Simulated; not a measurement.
# Pr2Si4Os4, r2SCAN: a self-consistent calculation at fixed positions

Program: an electronic-structure code (development build), plane waves with its own PAW datasets. The cell is strained, with displaced atoms. It was generated, and needn't be a real material.

## Input

Lengths are in Å, energies in eV and positions fractional. Keys for the starting density, mixing and convergence are left out.

```yaml
crystal:
  lattice:
    - [-2.091191, 2.065718, 4.981722]
    - [4.187052, 0.012777, -0.003412]
    - [2.116745, 6.349486, -5.035089]
  atoms:
    - { symbol: Pr, position: [0.026118, 0.003297, 0.980785] }
    - { symbol: Pr, position: [0.501495, 0.930146, 0.49886] }
    - { symbol: Si, position: [0.078305, 0.354963, 0.320164] }
    - { symbol: Si, position: [0.511513, 0.34349, 0.836456] }
    - { symbol: Si, position: [0.430921, 0.694222, 0.161494] }
    - { symbol: Si, position: [0.952691, 0.65933, 0.695962] }
    - { symbol: Os, position: [0.142124, 0.167117, 0.630463] }
    - { symbol: Os, position: [0.664332, 0.27204, 0.099955] }
    - { symbol: Os, position: [0.415131, 0.759018, 0.887805] }
    - { symbol: Os, position: [0.820233, 0.671132, 0.347815] }
kpoints:
  mp_grid: { grid: [4, 5, 3], shift: [0.5, 0.5, 0.0] }
magnetization:
  spin_polarized: false
scf:
  occupations: { method: methfessel_paxton, width: 0.173 }
  lower_state_search: standard
hamiltonian:
  pseudopotentials: { kind: paw }
  xc: r2scan
basis:
  ecutwfc: 500
```

## Result

- Free energy: -62043.6717 eV per cell, -6204.3672 eV per atom (its zero depends on the PAW datasets)
- Energy extrapolated to zero smearing: -62043.6663 eV per cell
- Valence electrons: 106
- k-points at the start of the run: 30
- Spin: not polarised

Electrons near each atom are the smooth valence density's integral over a sphere (radii in Å: Pr 1.40, Si 1.40, Os 1.40). The spheres may overlap, only waves up to 11 Å⁻¹ are summed, and the values aren't ionic charges.

| Atom | Electrons |
|---|---|
| Pr 1 | 10.45 |
| Pr 2 | 10.38 |
| Si 3 | 3.75 |
| Si 4 | 5.12 |
| Si 5 | 4.31 |
| Si 6 | 4.16 |
| Os 7 | 15.34 |
| Os 8 | 15.36 |
| Os 9 | 15.49 |
| Os 10 | 14.96 |

Long-wave Fourier components of the smooth valence density, as the integral over the cell of the density times exp(-iG·r), in electrons:

| h k l | d, Å | Re | Im |
|---|---|---|---|
| 0 0 1 | 7.790 | 5.46 | 1.06 |
| 1 0 0 | 5.189 | -4.55 | 3.45 |
| 1 0 -1 | 4.993 | -33.8 | 3.01 |
| 0 0 2 | 3.895 | 11.4 | 1.99 |
| 1 -1 -1 | 3.864 | 3.82 | -4.44 |
| 1 0 1 | 3.860 | 14.3 | 1.54 |
| 0 1 0 | 3.859 | 9.85 | 3.61 |
| 0 1 1 | 3.688 | 0.55 | 7.70 |
| 1 -1 0 | 3.673 | 3.32 | -2.56 |
| 1 0 -2 | 3.626 | -3.39 | 3.47 |
| 1 -1 -2 | 3.282 | -1.04 | 4.13 |
| 0 1 -1 | 3.266 | -2.17 | -11.4 |
| 0 1 2 | 2.977 | -17.6 | -7.47 |
| 1 -1 1 | 2.959 | -19.6 | 5.50 |

This state isn't known to be the ground state. Spin polarisation was switched off, and a magnetic state may lie much lower.
